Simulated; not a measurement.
# GdF2, r2SCAN: a self-consistent calculation at fixed positions

Program: an electronic-structure code (development build), plane waves with its own PAW datasets. The system is an isolated atom, molecule or cluster in a periodic box.

## Input

Lengths are in Å, energies in eV and positions fractional. Keys for the starting density, mixing and convergence are left out.

```yaml
crystal:
  lattice:
    - [13.213343, 0.0, 0.0]
    - [0.0, 11.657503, 0.0]
    - [0.0, 0.0, 10.69309]
  atoms:
    - { symbol: Gd, position: [0.493995775, 0.509381971, 0.499254158], spin: 7 }
    - { symbol: F, position: [0.649110084, 0.602279402, 0.566408853] }
    - { symbol: F, position: [0.350889916, 0.397720598, 0.433591147] }
kpoints:
  mp_grid: { grid: [1, 1, 1], shift: [0.0, 0.0, 0.0] }
magnetization:
  spin_polarized: true
scf:
  occupations: { method: fermi_dirac }
hamiltonian:
  pseudopotentials: { kind: paw }
  xc: r2scan
basis:
  ecutwfc: 500
```

## Result

- Free energy: -10965.6003 eV per cell, -3655.2001 eV per atom (its zero depends on the PAW datasets)
- Energy extrapolated to zero smearing: -10965.5604 eV per cell
- Valence electrons: 32
- k-points at the start of the run: 1
- Spin: collinear
- Total spin moment of the cell: about 7.8 μB

Electrons near each atom are the smooth valence density's integral over a sphere (radii in Å: Gd 1.40, F 0.96). The spheres may overlap, only waves up to 11 Å⁻¹ are summed, and the values aren't ionic charges. The spin moments are the program's own, from other spheres that don't overlap.

| Atom | Electrons | Spin moment, μB |
|---|---|---|
| Gd 1 | 15.43 | 6.92 |
| F 2 | 6.64 | -0.02 |
| F 3 | 6.64 | -0.02 |

Long-wave Fourier components of the smooth valence density, as its integral over the cell times exp(-iG·r), in electrons:

| h k l | d, Å | Re | Im |
|---|---|---|---|
| 1 0 0 | 13.213 | -25.2 | -0.61 |
| 0 1 0 | 11.658 | -28.1 | 0.96 |
| 0 0 1 | 10.693 | -29.5 | -0.08 |
| 1 1 0 | 8.742 | 15.6 | -0.34 |
| 1 -1 0 | 8.742 | 29.7 | 1.53 |
| 1 0 1 | 8.312 | 18.7 | 0.66 |
| 1 0 -1 | 8.312 | 28.2 | 0.51 |
| 0 1 1 | 7.880 | 22.6 | -0.85 |
| 0 1 -1 | 7.880 | 29.5 | -0.99 |
| 1 1 1 | 6.768 | -9.18 | 0.26 |
| 1 1 -1 | 6.768 | -20.6 | 0.40 |
| 1 -1 1 | 6.768 | -25.8 | -1.53 |
| 1 -1 -1 | 6.768 | -29.2 | -1.39 |
| 2 0 0 | 6.607 | 10.8 | 1.13 |

This state isn't known to be the ground state.
